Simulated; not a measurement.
# NGeCa3, a composed functional: a self-consistent calculation at fixed positions

Program: an electronic-structure code (development build), plane waves with its own PAW datasets. The cell is strained, with displaced atoms. It was generated, and needn't be a real material.

## Input

Lengths are in Å, energies in eV and positions fractional. Keys for the starting density, mixing and convergence are left out.

```yaml
crystal:
  lattice:
    - [4.74913, -0.003897, -0.002696]
    - [-0.003897, 4.745475, 0.002827]
    - [-0.002696, 0.002827, 4.766009]
  atoms:
    - { symbol: "N", position: [0.518446, 0.452707, 0.503045] }
    - { symbol: Ge, position: [0.967843, 0.005835, 0.016518] }
    - { symbol: Ca, position: [0.996528, 0.516006, 0.511944] }
    - { symbol: Ca, position: [0.493414, 0.020388, 0.535338] }
    - { symbol: Ca, position: [0.502811, 0.50881, 0.024712] }
kpoints:
  mp_grid: { grid: [4, 4, 4], shift: [0.5, 0.5, 0.0] }
magnetization:
  spin_polarized: false
scf:
  occupations: { method: fermi_dirac, width: 0.0533 }
  lower_state_search: "off"
hamiltonian:
  pseudopotentials: { kind: paw }
  xc:
    exchange: { pbe: { weight: 1.0, kappa: 0.943, mu: 0.13 } }
    correlation: { pbe: { weight: 1.0, beta: 0.0375 } }
basis:
  ecutwfc: 420
```

## Result

- Free energy: -10037.5388 eV per cell, -2007.5078 eV per atom (its zero depends on the PAW datasets)
- Energy extrapolated to zero smearing: -10037.5155 eV per cell
- Valence electrons: 49
- k-points at the start of the run: 32
- Spin: not polarised

Electrons near each atom are the smooth valence density's integral over a sphere (radii in Å: N 1.02, Ge 1.40, Ca 1.40). The spheres may overlap, only waves up to 11 Å⁻¹ are summed, and the values aren't ionic charges.

| Atom | Electrons |
|---|---|
| N 1 | 4.82 |
| Ge 2 | 12.82 |
| Ca 3 | 8.59 |
| Ca 4 | 8.75 |
| Ca 5 | 8.59 |

Long-wave Fourier components of the smooth valence density, as its integral over the cell times exp(-iG·r), in electrons:

| h k l | d, Å | Re | Im |
|---|---|---|---|
| 0 0 1 | 4.766 | -0.15 | -0.09 |
| 1 0 0 | 4.749 | -0.42 | 2.93 |
| 0 1 0 | 4.745 | 0.02 | -1.59 |
| 1 0 -1 | 3.366 | 7.50 | 2.89 |
| 0 1 1 | 3.365 | 8.25 | 1.97 |
| 1 0 1 | 3.362 | 8.03 | 0.77 |
| 0 1 -1 | 3.361 | 7.91 | 0.57 |
| 1 -1 0 | 3.360 | 7.59 | -0.70 |
| 1 1 0 | 3.354 | 7.88 | 2.98 |
| 1 -1 -1 | 2.748 | 20.7 | 8.34 |
| 1 -1 1 | 2.744 | 21.7 | 1.95 |
| 1 1 1 | 2.743 | 21.1 | -3.52 |
| 1 1 -1 | 2.743 | 21.2 | 2.90 |
| 0 0 2 | 2.383 | 23.7 | -5.80 |

This state isn't known to be the ground state.
